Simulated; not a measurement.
# Li4Mn2Si2O8, r2SCAN: a self-consistent calculation at fixed positions

Program: an electronic-structure code (development build), plane waves with its own PAW datasets. The cell is strained, with displaced atoms. It was generated, and needn't be a real material.

## Input

Lengths are in Å, energies in eV and positions fractional. Keys for the starting density, mixing and convergence are left out.

```yaml
crystal:
  lattice:
    - [6.176288, -0.046911, -0.035053]
    - [-0.039884, 5.259241, 0.04468]
    - [-0.027587, 0.041357, 4.992268]
  atoms:
    - { symbol: Li, position: [0.76768, 0.839859, 0.989633] }
    - { symbol: Li, position: [0.74857, 0.181866, 0.494737] }
    - { symbol: Li, position: [0.269295, 0.867115, 0.997791] }
    - { symbol: Li, position: [0.268436, 0.172688, 0.49185] }
    - { symbol: Mn, position: [0.521747, 0.316076, 0.98355] }
    - { symbol: Mn, position: [0.998078, 0.671275, 0.502685] }
    - { symbol: Si, position: [0.986493, 0.333053, 0.977591] }
    - { symbol: Si, position: [0.486679, 0.702409, 0.496724] }
    - { symbol: O, position: [0.48512, 0.693946, 0.120119] }
    - { symbol: O, position: [0.979167, 0.310927, 0.667539] }
    - { symbol: O, position: [0.510595, 0.392439, 0.606637] }
    - { symbol: O, position: [0.997096, 0.597698, 0.087459] }
    - { symbol: O, position: [0.805566, 0.185676, 0.070617] }
    - { symbol: O, position: [0.681155, 0.843567, 0.616713] }
    - { symbol: O, position: [0.214252, 0.171602, 0.099691] }
    - { symbol: O, position: [0.301151, 0.840085, 0.569726] }
kpoints:
  mp_grid: { grid: [3, 4, 4], shift: [0.0, 0.5, 0.5] }
magnetization:
  spin_polarized: false
scf:
  occupations: { method: fermi_dirac }
  lower_state_search: "off"
hamiltonian:
  pseudopotentials: { kind: paw }
  xc: r2scan
basis:
  ecutwfc: 500
```

## Result

- Free energy: -14462.4226 eV per cell, -903.9014 eV per atom (its zero depends on the PAW datasets)
- Energy extrapolated to zero smearing: -14462.3010 eV per cell
- Valence electrons: 98
- k-points at the start of the run: 24
- Spin: not polarised

Electrons near each atom are the smooth valence density's integral over a sphere (radii in Å: Li 1.40, Mn 1.40, Si 1.40, O 0.95). The spheres may overlap, only waves up to 11 Å⁻¹ are summed, and the values aren't ionic charges.

| Atom | Electrons |
|---|---|
| Li 1 | 3.81 |
| Li 2 | 3.98 |
| Li 3 | 4.42 |
| Li 4 | 3.80 |
| Mn 5 | 14.65 |
| Mn 6 | 14.26 |
| Si 7 | 8.97 |
| Si 8 | 7.84 |
| O 9 | 5.73 |
| O 10 | 5.95 |
| O 11 | 5.84 |
| O 12 | 5.95 |
| O 13 | 6.08 |
| O 14 | 5.94 |
| O 15 | 5.81 |
| O 16 | 6.06 |

Long-wave Fourier components of the smooth valence density, as its integral over the cell times exp(-iG·r), in electrons:

| h k l | d, Å | Re | Im |
|---|---|---|---|
| 1 0 0 | 6.176 | -1.18 | 2.25 |
| 0 1 0 | 5.258 | -10.3 | -1.63 |
| 0 0 1 | 4.992 | 2.00 | 3.77 |
| 1 -1 0 | 4.034 | -5.66 | -11.0 |
| 1 1 0 | 3.974 | 0.26 | 6.79 |
| 1 0 -1 | 3.903 | -8.63 | 4.32 |
| 1 0 1 | 3.861 | -15.5 | -0.18 |
| 0 1 1 | 3.651 | 2.09 | -20.7 |
| 0 1 -1 | 3.590 | -2.80 | -19.4 |
| 1 -1 -1 | 3.168 | 6.87 | 0.42 |
| 1 1 1 | 3.117 | 6.71 | -0.25 |
| 1 -1 1 | 3.107 | 5.89 | 0.50 |
| 1 1 -1 | 3.101 | 8.49 | -1.52 |
| 2 0 0 | 3.088 | 18.7 | 0.95 |

This state isn't known to be the ground state.
